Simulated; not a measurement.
# N8Be4Si4, r2SCAN: a self-consistent calculation at fixed positions

Program: an electronic-structure code (development build), plane waves with its own PAW datasets. The cell is strained, with displaced atoms. It was generated, and needn't be a real material.

## Input

Lengths are in Å, energies in eV and positions fractional. Keys for the starting density, mixing and convergence are left out.

```yaml
crystal:
  lattice:
    - [5.092867, -0.013055, -0.001414]
    - [-0.015074, 5.883299, 0.011488]
    - [-0.001328, 0.009343, 4.807952]
  atoms:
    - { symbol: "N", position: [0.099809, 0.129158, 0.413025] }
    - { symbol: "N", position: [0.906932, 0.857991, 0.880616] }
    - { symbol: "N", position: [0.419036, 0.620866, 0.886997] }
    - { symbol: "N", position: [0.582687, 0.368474, 0.377969] }
    - { symbol: Be, position: [0.085481, 0.609007, 0.02187] }
    - { symbol: Be, position: [0.940827, 0.361282, 0.484756] }
    - { symbol: Be, position: [0.430346, 0.105786, 0.507249] }
    - { symbol: Be, position: [0.592569, 0.856916, 0.025395] }
    - { symbol: "N", position: [0.06244, 0.615469, 0.399266] }
    - { symbol: "N", position: [0.920051, 0.380268, 0.852561] }
    - { symbol: "N", position: [0.409148, 0.120585, 0.8495] }
    - { symbol: "N", position: [0.580626, 0.876937, 0.393349] }
    - { symbol: Si, position: [0.095578, 0.110811, 0.970463] }
    - { symbol: Si, position: [0.91337, 0.89173, 0.522747] }
    - { symbol: Si, position: [0.419302, 0.62574, 0.495652] }
    - { symbol: Si, position: [0.55728, 0.370328, 0.988486] }
kpoints:
  mp_grid: { grid: [4, 3, 4], shift: [0.0, 0.0, 0.0] }
magnetization:
  spin_polarized: false
scf:
  occupations: { method: fermi_dirac, width: 0.0987 }
  lower_state_search: "off"
hamiltonian:
  pseudopotentials: { kind: paw }
  xc: r2scan
basis:
  ecutwfc: 500
```

## Result

- Free energy: -6026.7828 eV per cell, -376.6739 eV per atom (its zero depends on the PAW datasets)
- Energy extrapolated to zero smearing: -6026.7828 eV per cell
- Valence electrons: 64
- k-points at the start of the run: 26
- Spin: not polarised

Electrons near each atom are the smooth valence density's integral over a sphere (radii in Å: N 1.02, Be 1.31, Si 1.40). The spheres may overlap, only waves up to 11 Å⁻¹ are summed, and the values aren't ionic charges.

| Atom | Electrons |
|---|---|
| N 1 | 5.17 |
| N 2 | 5.25 |
| N 3 | 5.25 |
| N 4 | 5.12 |
| Be 5 | 2.91 |
| Be 6 | 3.62 |
| Be 7 | 3.76 |
| Be 8 | 2.95 |
| N 9 | 5.15 |
| N 10 | 5.06 |
| N 11 | 5.31 |
| N 12 | 5.31 |
| Si 13 | 4.67 |
| Si 14 | 5.16 |
| Si 15 | 4.81 |
| Si 16 | 4.94 |

Long-wave Fourier components of the smooth valence density, as the integral over the cell of the density times exp(-iG·r), in electrons:

| h k l | d, Å | Re | Im |
|---|---|---|---|
| 0 1 0 | 5.883 | -0.25 | -0.10 |
| 1 0 0 | 5.093 | -0.24 | -0.36 |
| 0 0 1 | 4.808 | -2.26 | 2.74 |
| 1 -1 0 | 3.860 | 2.24 | -0.61 |
| 1 1 0 | 3.841 | -0.54 | -0.16 |
| 0 1 1 | 3.730 | -0.36 | 0.29 |
| 0 1 -1 | 3.716 | -1.47 | -1.15 |
| 1 0 -1 | 3.497 | -1.18 | -0.91 |
| 1 0 1 | 3.495 | -0.22 | 1.12 |
| 1 -1 -1 | 3.014 | 0.80 | -0.67 |
| 1 -1 1 | 3.006 | 1.09 | -0.10 |
| 1 1 1 | 3.004 | 1.71 | -0.28 |
| 1 1 -1 | 2.998 | 0.71 | 0.89 |
| 0 2 0 | 2.942 | 0.23 | -0.08 |

This state isn't known to be the ground state.
